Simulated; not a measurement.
# NdCuGa3, r2SCAN: a self-consistent calculation at fixed positions

Program: an electronic-structure code (development build), plane waves with its own PAW datasets. The cell is a slab in vacuum. It was generated, and needn't be a real material.

## Input

Lengths are in Å, energies in eV and positions fractional. Keys for the starting density, mixing and convergence are left out.

```yaml
crystal:
  lattice:
    - [4.212501, 0.0, 0.0]
    - [-0.133176, -4.173234, 0.0]
    - [0.0, 0.0, 21.19206952]
  atoms:
    - { symbol: Nd, position: [0.051425, 0.02568, 0.59890656] }
    - { symbol: Cu, position: [0.532903, 0.506281, 0.53468294] }
    - { symbol: Ga, position: [0.980638, 0.999492, 0.40109344] }
    - { symbol: Ga, position: [0.535229, 0.00012, 0.47076416] }
    - { symbol: Ga, position: [0.035031, 0.525609, 0.46844095] }
kpoints:
  mp_grid: { grid: [4, 4, 1], shift: [0.5, 0.0, 0.0] }
magnetization:
  spin_polarized: false
scf:
  occupations: { method: fermi_dirac }
hamiltonian:
  pseudopotentials: { kind: paw }
  xc: r2scan
efield:
  axis: 3
  dipole_correction: true
  amplitude: 0.126
basis:
  ecutwfc: 500
```

## Result

- Free energy: -25343.2097 eV per cell, -5068.6419 eV per atom (its zero depends on the PAW datasets)
- Energy extrapolated to zero smearing: -25342.9757 eV per cell
- Valence electrons: 72
- k-points at the start of the run: 8
- Spin: not polarised

Electrons near each atom are the smooth valence density's integral over a sphere (radii in Å: Nd 1.40, Cu 1.40, Ga 1.40). The spheres may overlap, only waves up to 11 Å⁻¹ are summed, and the values aren't ionic charges.

| Atom | Electrons |
|---|---|
| Nd 1 | 11.42 |
| Cu 2 | 18.64 |
| Ga 3 | 11.99 |
| Ga 4 | 12.12 |
| Ga 5 | 12.10 |

Long-wave Fourier components of the smooth valence density, as its integral over the cell times exp(-iG·r), in electrons:

| h k l | d, Å | Re | Im |
|---|---|---|---|
| 0 0 1 | 21.192 | -65.4 | -0.38 |
| 0 0 2 | 10.596 | 48.4 | 1.14 |
| 0 0 3 | 7.064 | -27.7 | -2.10 |
| 0 0 4 | 5.298 | 10.2 | 2.71 |
| 0 0 5 | 4.238 | 0.05 | -2.55 |
| 1 0 0 | 4.210 | 2.76 | 1.84 |
| 0 1 0 | 4.173 | 2.93 | 0.94 |
| 1 0 1 | 4.130 | 2.00 | -6.91 |
| 1 0 -1 | 4.130 | -1.16 | 2.81 |
| 0 1 1 | 4.095 | 1.26 | -5.65 |
| 0 1 -1 | 4.095 | -0.76 | 3.37 |
| 1 0 2 | 3.913 | -10.7 | 11.5 |
| 1 0 -2 | 3.913 | -6.15 | -6.47 |
| 0 1 2 | 3.883 | -9.88 | 10.1 |

This state isn't known to be the ground state.
